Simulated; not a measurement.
# Si2Pt2Nd, PBE: a self-consistent calculation at fixed positions

Program: an electronic-structure code (development build), plane waves with its own PAW datasets. The cell is disordered. It was generated, and needn't be a real material.

## Input

Lengths are in Å, energies in eV and positions fractional. Keys for the starting density, mixing and convergence are left out.

```yaml
crystal:
  lattice:
    - [4.278182, 1.150081, -0.009951]
    - [-1.307814, 4.135767, -0.353021]
    - [0.395458, -1.246578, 4.807987]
  atoms:
    - { symbol: Si, position: [0.568947, 0.071804, 0.507377] }
    - { symbol: Si, position: [0.293479, 0.773962, 0.121792] }
    - { symbol: Pt, position: [0.288861, 0.25471, 0.089885] }
    - { symbol: Pt, position: [0.791626, 0.414573, 0.978326] }
    - { symbol: Nd, position: [0.040244, 0.723219, 0.601665] }
kpoints:
  mp_grid: { grid: [4, 5, 4], shift: [0.0, 0.5, 0.5] }
magnetization:
  spin_polarized: false
scf:
  occupations: { method: fermi_dirac }
  lower_state_search: "off"
hamiltonian:
  pseudopotentials: { kind: paw }
  xc: pbe
basis:
  ecutwfc: 420
```

## Result

- Free energy: -33647.3172 eV per cell, -6729.4634 eV per atom (its zero depends on the PAW datasets)
- Energy extrapolated to zero smearing: -33647.0656 eV per cell
- Valence electrons: 58
- k-points at the start of the run: 40
- Spin: not polarised

Electrons near each atom are the smooth valence density's integral over a sphere (radii in Å: Si 1.40, Pt 1.40, Nd 1.40). The spheres may overlap, only waves up to 11 Å⁻¹ are summed, and the values aren't ionic charges.

| Atom | Electrons |
|---|---|
| Si 1 | 3.47 |
| Si 2 | 4.47 |
| Pt 3 | 17.67 |
| Pt 4 | 17.31 |
| Nd 5 | 11.78 |

Long-wave Fourier components of the smooth valence density, as its integral over the cell times exp(-iG·r), in electrons:

| h k l | d, Å | Re | Im |
|---|---|---|---|
| 0 0 1 | 4.686 | 17.9 | -1.44 |
| 1 0 0 | 4.426 | 6.89 | -3.66 |
| 0 1 0 | 4.089 | -11.3 | -10.4 |
| 0 1 -1 | 3.783 | -1.97 | -19.9 |
| 1 0 -1 | 3.227 | 3.41 | -4.63 |
| 1 0 1 | 3.209 | -11.3 | 7.78 |
| 1 -1 0 | 3.069 | -2.21 | -16.1 |
| 1 1 0 | 2.942 | -6.49 | -0.78 |
| 1 -1 1 | 2.927 | 6.95 | -12.0 |
| 1 1 -1 | 2.827 | -3.85 | -18.5 |
| 0 1 1 | 2.665 | -15.4 | -18.1 |
| 0 1 -2 | 2.418 | -5.16 | -5.41 |
| 0 0 2 | 2.343 | 12.9 | -9.65 |
| 1 -1 -1 | 2.315 | 0.15 | 1.97 |

This state isn't known to be the ground state.
